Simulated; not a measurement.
# S2NaCr, PBE: a self-consistent calculation at fixed positions

Program: an electronic-structure code (development build), plane waves with its own PAW datasets. The cell is a crystal's, with a point defect. It was generated, and needn't be a real material.

## Input

Lengths are in Å, energies in eV and positions fractional. Keys for the starting density, mixing and convergence are left out.

```yaml
crystal:
  lattice:
    - [3.556019, 0.032731, 0.032647]
    - [-1.749664, 3.107968, 0.009978]
    - [-1.708546, 1.08091, 6.310507]
  atoms:
    - { symbol: S, position: [0.458099, 0.471241, 0.506133], spin: 0.0 }
    - { symbol: Na, position: [0.217384, 0.696036, 0.774672], spin: 0.0 }
    - { symbol: S, position: [0.796377, 0.316828, 0.225764], spin: 0.0 }
    - { symbol: Cr, position: [0.025406, 0.02258, 0.984545], spin: 3.0 }
kpoints:
  mp_grid: { grid: [6, 6, 3], shift: [0.0, 0.5, 0.5] }
magnetization:
  spin_polarized: true
scf:
  occupations: { method: fermi_dirac }
hamiltonian:
  pseudopotentials: { kind: paw }
  xc: pbe
basis:
  ecutwfc: 420
```

## Result

- Free energy: -6665.4759 eV per cell, -1666.3690 eV per atom (its zero depends on the PAW datasets)
- Energy extrapolated to zero smearing: -6665.4371 eV per cell
- Valence electrons: 35
- k-points at the start of the run: 54
- Spin: collinear
- Total spin moment of the cell: about 3.4 μB

Electrons near each atom are the smooth valence density's integral over a sphere (radii in Å: S 1.32, Na 1.40, Cr 1.40). The spheres may overlap, only waves up to 11 Å⁻¹ are summed, and the values aren't ionic charges. The spin moments are the program's own, from other spheres that don't overlap.

| Atom | Electrons | Spin moment, μB |
|---|---|---|
| S 1 | 5.12 | -0.25 |
| Na 2 | 8.72 | 0.04 |
| S 3 | 5.17 | -0.25 |
| Cr 4 | 13.08 | 3.25 |

Long-wave Fourier components of the smooth valence density, as the integral over the cell of the density times exp(-iG·r), in electrons:

| h k l | d, Å | Re | Im |
|---|---|---|---|
| 0 0 1 | 6.317 | 9.44 | 4.57 |
| 0 0 2 | 3.158 | 3.31 | 2.61 |
| 1 0 0 | 3.085 | 8.89 | -6.18 |
| 0 1 0 | 3.074 | 3.48 | 2.05 |
| 1 -1 -1 | 3.023 | 6.55 | 2.62 |
| 0 1 1 | 2.982 | 2.91 | -0.68 |
| 1 0 -1 | 2.937 | 2.99 | -2.75 |
| 1 -1 0 | 2.924 | 2.79 | 0.51 |
| 1 0 1 | 2.632 | 18.8 | -0.04 |
| 0 1 -1 | 2.588 | 17.0 | 0.32 |
| 1 -1 -2 | 2.565 | 17.9 | -0.73 |
| 0 1 2 | 2.431 | 6.78 | -4.13 |
| 1 -1 1 | 2.393 | 4.26 | -3.69 |
| 1 0 -2 | 2.377 | 2.29 | 0.73 |

This state isn't known to be the ground state.
